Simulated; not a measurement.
# P2Sr3O8, r2SCAN: a self-consistent calculation at fixed positions

Program: an electronic-structure code (development build), plane waves with its own PAW datasets. The cell matches entry 1544727 of the Crystallography Open Database, at 1.030 times its volume per atom.

## Input

Lengths are in Å, energies in eV and positions fractional. Keys for the starting density, mixing and convergence are left out.

```yaml
crystal:
  lattice:
    - [2.72217805, 1.57165241, 6.66138448]
    - [-2.72217805, 1.57165241, 6.66138448]
    - [0.0, -3.14330482, 6.66138448]
  atoms:
    - { symbol: P, position: [0.4065, 0.4065, 0.4065] }
    - { symbol: P, position: [0.5935, 0.5935, 0.5935] }
    - { symbol: Sr, position: [0.0, 0.0, 0.0] }
    - { symbol: Sr, position: [0.20653, 0.20653, 0.20653] }
    - { symbol: Sr, position: [0.79347, 0.79347, 0.79347] }
    - { symbol: O, position: [0.3296, 0.3296, 0.3296] }
    - { symbol: O, position: [0.6704, 0.6704, 0.6704] }
    - { symbol: O, position: [0.2766, 0.7455, 0.2766] }
    - { symbol: O, position: [0.2766, 0.2766, 0.7455] }
    - { symbol: O, position: [0.7455, 0.2766, 0.2766] }
    - { symbol: O, position: [0.7234, 0.2545, 0.7234] }
    - { symbol: O, position: [0.2545, 0.7234, 0.7234] }
    - { symbol: O, position: [0.7234, 0.7234, 0.2545] }
kpoints:
  mp_grid: { grid: [4, 4, 4], shift: [0.0, 0.0, 0.0] }
magnetization:
  spin_polarized: true
scf:
  occupations: { method: fermi_dirac }
hamiltonian:
  pseudopotentials: { kind: paw }
  xc: r2scan
basis:
  ecutwfc: 500
```

## Result

- Free energy: -16752.5955 eV per cell, -1288.6612 eV per atom (its zero depends on the PAW datasets)
- Energy extrapolated to zero smearing: -16752.5955 eV per cell
- Valence electrons: 88
- k-points at the start of the run: 13
- Spin: collinear, with every site's spin moment under 0.01 μB

Electrons near each atom are the smooth valence density's integral over a sphere (radii in Å: P 1.39, Sr 1.40, O 0.95). The spheres may overlap, only waves up to 11 Å⁻¹ are summed, and the values aren't ionic charges.

| Atom | Electrons |
|---|---|
| P 1 | 9.45 |
| P 2 | 9.45 |
| Sr 3 | 8.00 |
| Sr 4 | 8.01 |
| Sr 5 | 8.01 |
| O 6 | 5.92 |
| O 7 | 5.92 |
| O 8 | 5.91 |
| O 9 | 5.91 |
| O 10 | 5.91 |
| O 11 | 5.91 |
| O 12 | 5.91 |
| O 13 | 5.91 |

Long-wave Fourier components of the smooth valence density, as its integral over the cell times exp(-iG·r), in electrons:

| h k l | d, Å | Re | Im |
|---|---|---|---|
| 1 1 1 | 6.661 | -1.16 | 0.00 |
| 0 0 1 | 4.589 | -3.53 | 0.00 |
| 0 1 0 | 4.589 | -3.53 | 0.00 |
| 1 0 0 | 4.589 | -3.53 | 0.00 |
| 1 1 0 | 4.264 | 2.82 | 0.00 |
| 0 1 1 | 4.264 | 2.82 | 0.00 |
| 1 0 1 | 4.264 | 2.82 | 0.00 |
| 1 1 2 | 3.429 | -4.55 | 0.00 |
| 1 2 1 | 3.429 | -4.55 | 0.00 |
| 2 1 1 | 3.429 | -4.55 | 0.00 |
| 2 2 2 | 3.331 | -11.7 | 0.00 |
| 1 2 2 | 3.049 | 9.00 | 0.00 |
| 2 1 2 | 3.049 | 9.00 | 0.00 |
| 2 2 1 | 3.049 | 9.00 | 0.00 |

This state isn't known to be the ground state.
